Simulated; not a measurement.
# ZnSm, r2SCAN: a self-consistent calculation at fixed positions

Program: an electronic-structure code (development build), plane waves with its own PAW datasets. The cell is a known structure type with other elements put in, at an estimated volume. It was generated, and needn't be a real material.

## Input

Lengths are in Å, energies in eV and positions fractional. Keys for the starting density, mixing and convergence are left out.

```yaml
crystal:
  lattice:
    - [3.650906, 0.0, 0.0]
    - [0.0, 3.650906, 0.0]
    - [0.0, 0.0, 3.650906]
  atoms:
    - { symbol: Zn, position: [0.0, 0.0, 0.0] }
    - { symbol: Sm, position: [0.5, 0.5, 0.5] }
kpoints:
  mp_grid: { grid: [5, 5, 5], shift: [0.0, 0.0, 0.0] }
magnetization:
  spin_polarized: false
scf:
  occupations: { method: fermi_dirac }
  lower_state_search: standard
hamiltonian:
  pseudopotentials: { kind: paw }
  xc: r2scan
basis:
  ecutwfc: 500
```

## Result

- Free energy: -11579.4503 eV per cell, -5789.7251 eV per atom (its zero depends on the PAW datasets)
- Energy extrapolated to zero smearing: -11579.3599 eV per cell
- Valence electrons: 28
- k-points at the start of the run: 63 (the crystal's symmetry wasn't imposed)
- Spin: not polarised

Electrons near each atom are the smooth valence density's integral over a sphere (radii in Å: Zn 1.40, Sm 1.40). The spheres may overlap, only waves up to 11 Å⁻¹ are summed, and the values aren't ionic charges.

| Atom | Electrons |
|---|---|
| Zn 1 | 11.17 |
| Sm 2 | 13.79 |

Long-wave Fourier components of the smooth valence density, as its integral over the cell times exp(-iG·r), in electrons:

| h k l | d, Å | Re | Im |
|---|---|---|---|
| 0 0 1 | 3.651 | -0.85 | 0.00 |
| 0 1 0 | 3.651 | -0.85 | 0.00 |
| 1 0 0 | 3.651 | -0.85 | 0.00 |
| 0 1 1 | 2.582 | 15.1 | 0.00 |
| 0 1 -1 | 2.582 | 15.1 | 0.00 |
| 1 0 1 | 2.582 | 15.1 | 0.00 |
| 1 0 -1 | 2.582 | 15.1 | 0.00 |
| 1 1 0 | 2.582 | 15.1 | 0.00 |
| 1 -1 0 | 2.582 | 15.1 | 0.00 |
| 1 1 1 | 2.108 | 0.85 | 0.00 |
| 1 1 -1 | 2.108 | 0.88 | 0.00 |
| 1 -1 1 | 2.108 | 0.88 | 0.00 |
| 1 -1 -1 | 2.108 | 0.88 | 0.00 |
| 0 0 2 | 1.825 | 10.2 | 0.00 |

This state isn't known to be the ground state.
